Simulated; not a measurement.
# Cl6Ge4, PBE: a self-consistent calculation at fixed positions

Program: an electronic-structure code (development build), plane waves with its own PAW datasets. The cell is a known structure type with other elements put in, at an estimated volume. It was generated, and needn't be a real material.

## Input

Lengths are in Å, energies in eV and positions fractional. Keys for the starting density, mixing and convergence are left out.

```yaml
crystal:
  lattice:
    - [6.542258, 0.0, 0.0]
    - [0.0, 6.542258, 0.0]
    - [0.0, 0.0, 6.542258]
  atoms:
    - { symbol: Cl, position: [0.0, 0.5, 0.5] }
    - { symbol: Cl, position: [0.0, 0.5, 0.0] }
    - { symbol: Cl, position: [0.5, 0.0, 0.5] }
    - { symbol: Cl, position: [0.0, 0.0, 0.5] }
    - { symbol: Cl, position: [0.5, 0.0, 0.0] }
    - { symbol: Cl, position: [0.5, 0.5, 0.0] }
    - { symbol: Ge, position: [0.25, 0.25, 0.25] }
    - { symbol: Ge, position: [0.25, 0.75, 0.75] }
    - { symbol: Ge, position: [0.75, 0.75, 0.25] }
    - { symbol: Ge, position: [0.75, 0.25, 0.75] }
kpoints:
  mp_grid: { grid: [3, 3, 3], shift: [0.5, 0.5, 0.5] }
magnetization:
  spin_polarized: false
scf:
  occupations: { method: fermi_dirac, width: 0.0343 }
  lower_state_search: "off"
hamiltonian:
  pseudopotentials: { kind: paw }
  xc: pbe
basis:
  ecutwfc: 420
```

## Result

- Free energy: -23659.9264 eV per cell, -2365.9926 eV per atom (its zero depends on the PAW datasets)
- Energy extrapolated to zero smearing: -23659.9134 eV per cell
- Valence electrons: 98
- k-points at the start of the run: 4
- Spin: not polarised

Electrons near each atom are the smooth valence density's integral over a sphere (radii in Å: Cl 1.28, Ge 1.40). The spheres may overlap, only waves up to 11 Å⁻¹ are summed, and the values aren't ionic charges.

| Atom | Electrons |
|---|---|
| Cl 1 | 6.15 |
| Cl 2 | 6.15 |
| Cl 3 | 6.15 |
| Cl 4 | 6.15 |
| Cl 5 | 6.15 |
| Cl 6 | 6.15 |
| Ge 7 | 12.28 |
| Ge 8 | 12.28 |
| Ge 9 | 12.28 |
| Ge 10 | 12.28 |

Long-wave Fourier components of the smooth valence density, as its integral over the cell times exp(-iG·r), in electrons:

| h k l | d, Å | Re | Im |
|---|---|---|---|
| 0 1 1 | 4.626 | -10.5 | 0.00 |
| 0 1 -1 | 4.626 | -10.5 | 0.00 |
| 1 0 1 | 4.626 | -10.5 | 0.00 |
| 1 0 -1 | 4.626 | -10.5 | 0.00 |
| 1 1 0 | 4.626 | -10.5 | 0.00 |
| 1 -1 0 | 4.626 | -10.5 | 0.00 |
| 1 1 1 | 3.777 | 0.00 | 42.5 |
| 1 1 -1 | 3.777 | 0.00 | -42.5 |
| 1 -1 1 | 3.777 | 0.00 | -42.5 |
| 1 -1 -1 | 3.777 | 0.00 | 42.5 |
| 0 0 2 | 3.271 | -16.3 | 0.00 |
| 0 2 0 | 3.271 | -16.3 | 0.00 |
| 2 0 0 | 3.271 | -16.3 | 0.00 |
| 1 1 2 | 2.671 | -5.82 | 0.00 |

This state isn't known to be the ground state.
